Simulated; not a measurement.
# Sr2O6CH3, PBE: a self-consistent calculation at fixed positions

Program: an electronic-structure code (development build), plane waves with its own PAW datasets. The cell is a known structure type with other elements put in, then strained and with its atoms displaced. It was generated, and needn't be a real material.

## Input

Lengths are in Å, energies in eV and positions fractional. Keys for the starting density, mixing and convergence are left out.

```yaml
crystal:
  lattice:
    - [3.288101, 5.75637, 0.077727]
    - [-3.291534, 5.758353, 0.049858]
    - [0.015018, 0.039694, 3.544032]
  atoms:
    - { symbol: Sr, position: [0.649118, 0.674169, 0.037057] }
    - { symbol: Sr, position: [0.335441, 0.332258, 0.008213] }
    - { symbol: O, position: [0.017878, 0.176942, 0.024986] }
    - { symbol: O, position: [0.191887, 0.810142, 0.993215] }
    - { symbol: O, position: [0.779469, 0.023526, 0.018274] }
    - { symbol: C, position: [0.00947, 0.989807, 0.968568] }
    - { symbol: O, position: [0.451912, 0.00688, 0.498162] }
    - { symbol: O, position: [0.995836, 0.572994, 0.517154] }
    - { symbol: O, position: [0.523067, 0.463335, 0.468576] }
    - { symbol: H, position: [0.315252, 0.024061, 0.514428] }
    - { symbol: H, position: [0.00096, 0.674701, 0.452529] }
    - { symbol: H, position: [0.718396, 0.300991, 0.518747] }
kpoints:
  mp_grid: { grid: [3, 3, 5], shift: [0.5, 0.0, 0.0] }
magnetization:
  spin_polarized: false
scf:
  occupations: { method: fermi_dirac }
  lower_state_search: "off"
hamiltonian:
  pseudopotentials: { kind: paw }
  xc: pbe
basis:
  ecutwfc: 420
```

## Result

- Free energy: -10792.6789 eV per cell, -899.3899 eV per atom (its zero depends on the PAW datasets)
- Energy extrapolated to zero smearing: -10792.5788 eV per cell
- Valence electrons: 63
- k-points at the start of the run: 23
- Spin: not polarised

Electrons near each atom are the smooth valence density's integral over a sphere (radii in Å: Sr 1.40, O 0.95, C 1.06, H 0.66). The spheres may overlap, only waves up to 11 Å⁻¹ are summed, and the values aren't ionic charges.

| Atom | Electrons |
|---|---|
| Sr 1 | 8.05 |
| Sr 2 | 8.08 |
| O 3 | 5.86 |
| O 4 | 6.04 |
| O 5 | 5.67 |
| C 6 | 5.91 |
| O 7 | 5.95 |
| O 8 | 6.06 |
| O 9 | 5.63 |
| H 10 | 1.42 |
| H 11 | 1.96 |
| H 12 | 0.64 |

Long-wave Fourier components of the smooth valence density, as its integral over the cell times exp(-iG·r), in electrons:

| h k l | d, Å | Re | Im |
|---|---|---|---|
| 1 1 0 | 5.756 | 0.18 | 1.19 |
| 0 1 0 | 5.714 | 1.12 | 0.51 |
| 1 0 0 | 5.711 | -1.79 | -1.62 |
| 0 0 1 | 3.543 | 11.1 | -2.73 |
| 1 2 0 | 3.316 | 6.16 | -2.34 |
| 2 1 0 | 3.314 | 5.32 | 0.31 |
| 1 -1 0 | 3.290 | 6.36 | -1.07 |
| 1 1 1 | 3.048 | 8.41 | -1.54 |
| 1 0 1 | 3.036 | 9.12 | 1.44 |
| 0 1 1 | 3.016 | 8.88 | -0.32 |
| 0 1 -1 | 3.006 | 9.71 | -1.78 |
| 1 1 -1 | 2.988 | 10.2 | -0.70 |
| 1 0 -1 | 2.986 | 6.29 | -1.89 |
| 2 2 0 | 2.878 | 5.60 | -1.03 |

This state isn't known to be the ground state.
